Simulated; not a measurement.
# P8Na8, PBE: a self-consistent calculation at fixed positions

Program: an electronic-structure code (development build), plane waves with its own PAW datasets. The cell is strained, with displaced atoms. It was generated, and needn't be a real material.

## Input

Lengths are in Å, energies in eV and positions fractional. Keys for the starting density, mixing and convergence are left out.

```yaml
crystal:
  lattice:
    - [6.125475, -0.072363, 0.083522]
    - [-0.067629, 5.802817, -0.014719]
    - [0.140292, -0.026455, 10.416008]
  atoms:
    - { symbol: P, position: [0.424437, 0.387487, 0.141393] }
    - { symbol: P, position: [0.098957, 0.615732, 0.630466] }
    - { symbol: P, position: [0.885749, 0.104367, 0.869602] }
    - { symbol: P, position: [0.548586, 0.919742, 0.374492] }
    - { symbol: P, position: [0.285832, 0.179873, 0.292616] }
    - { symbol: P, position: [0.204703, 0.892703, 0.796326] }
    - { symbol: P, position: [0.791851, 0.358005, 0.709702] }
    - { symbol: P, position: [0.707332, 0.676927, 0.221369] }
    - { symbol: Na, position: [0.432901, 0.910334, 0.069945] }
    - { symbol: Na, position: [0.105934, 0.118265, 0.553129] }
    - { symbol: Na, position: [0.940138, 0.538214, 0.975698] }
    - { symbol: Na, position: [0.555875, 0.373735, 0.470693] }
    - { symbol: Na, position: [0.100699, 0.657249, 0.363579] }
    - { symbol: Na, position: [0.350205, 0.353057, 0.817535] }
    - { symbol: Na, position: [0.612824, 0.917631, 0.661217] }
    - { symbol: Na, position: [0.903319, 0.133221, 0.177844] }
kpoints:
  mp_grid: { grid: [3, 3, 2], shift: [0.0, 0.0, 0.0] }
magnetization:
  spin_polarized: false
scf:
  occupations: { method: fermi_dirac }
  lower_state_search: "off"
hamiltonian:
  pseudopotentials: { kind: paw }
  xc: pbe
basis:
  ecutwfc: 420
```

## Result

- Free energy: -17941.6890 eV per cell, -1121.3556 eV per atom (its zero depends on the PAW datasets)
- Energy extrapolated to zero smearing: -17941.6860 eV per cell
- Valence electrons: 112
- k-points at the start of the run: 10
- Spin: not polarised

Electrons near each atom are the smooth valence density's integral over a sphere (radii in Å: P 1.39, Na 1.40). The spheres may overlap, only waves up to 11 Å⁻¹ are summed, and the values aren't ionic charges.

| Atom | Electrons |
|---|---|
| P 1 | 4.50 |
| P 2 | 4.31 |
| P 3 | 4.39 |
| P 4 | 4.42 |
| P 5 | 4.67 |
| P 6 | 4.36 |
| P 7 | 4.43 |
| P 8 | 4.41 |
| Na 9 | 8.29 |
| Na 10 | 8.30 |
| Na 11 | 8.25 |
| Na 12 | 8.30 |
| Na 13 | 8.27 |
| Na 14 | 8.27 |
| Na 15 | 8.28 |
| Na 16 | 8.29 |

Long-wave Fourier components of the smooth valence density, as its integral over the cell times exp(-iG·r), in electrons:

| h k l | d, Å | Re | Im |
|---|---|---|---|
| 0 0 1 | 10.413 | -3.77 | -0.40 |
| 1 0 0 | 6.122 | 0.25 | -4.32 |
| 0 1 0 | 5.802 | 3.54 | -7.72 |
| 1 0 1 | 5.341 | 3.94 | 3.06 |
| 1 0 -1 | 5.217 | 0.89 | 2.15 |
| 0 0 2 | 5.207 | -2.60 | -4.42 |
| 0 1 -1 | 5.078 | -5.67 | 2.10 |
| 0 1 1 | 5.058 | 2.77 | 1.16 |
| 1 -1 0 | 4.261 | -4.24 | 0.29 |
| 1 1 0 | 4.163 | -5.83 | 1.56 |
| 1 0 2 | 4.020 | 10.4 | 2.89 |
| 1 -1 1 | 3.975 | -8.60 | 6.30 |
| 1 0 -2 | 3.914 | -7.79 | -4.38 |
| 1 -1 -1 | 3.913 | -6.36 | 1.89 |

This state isn't known to be the ground state.
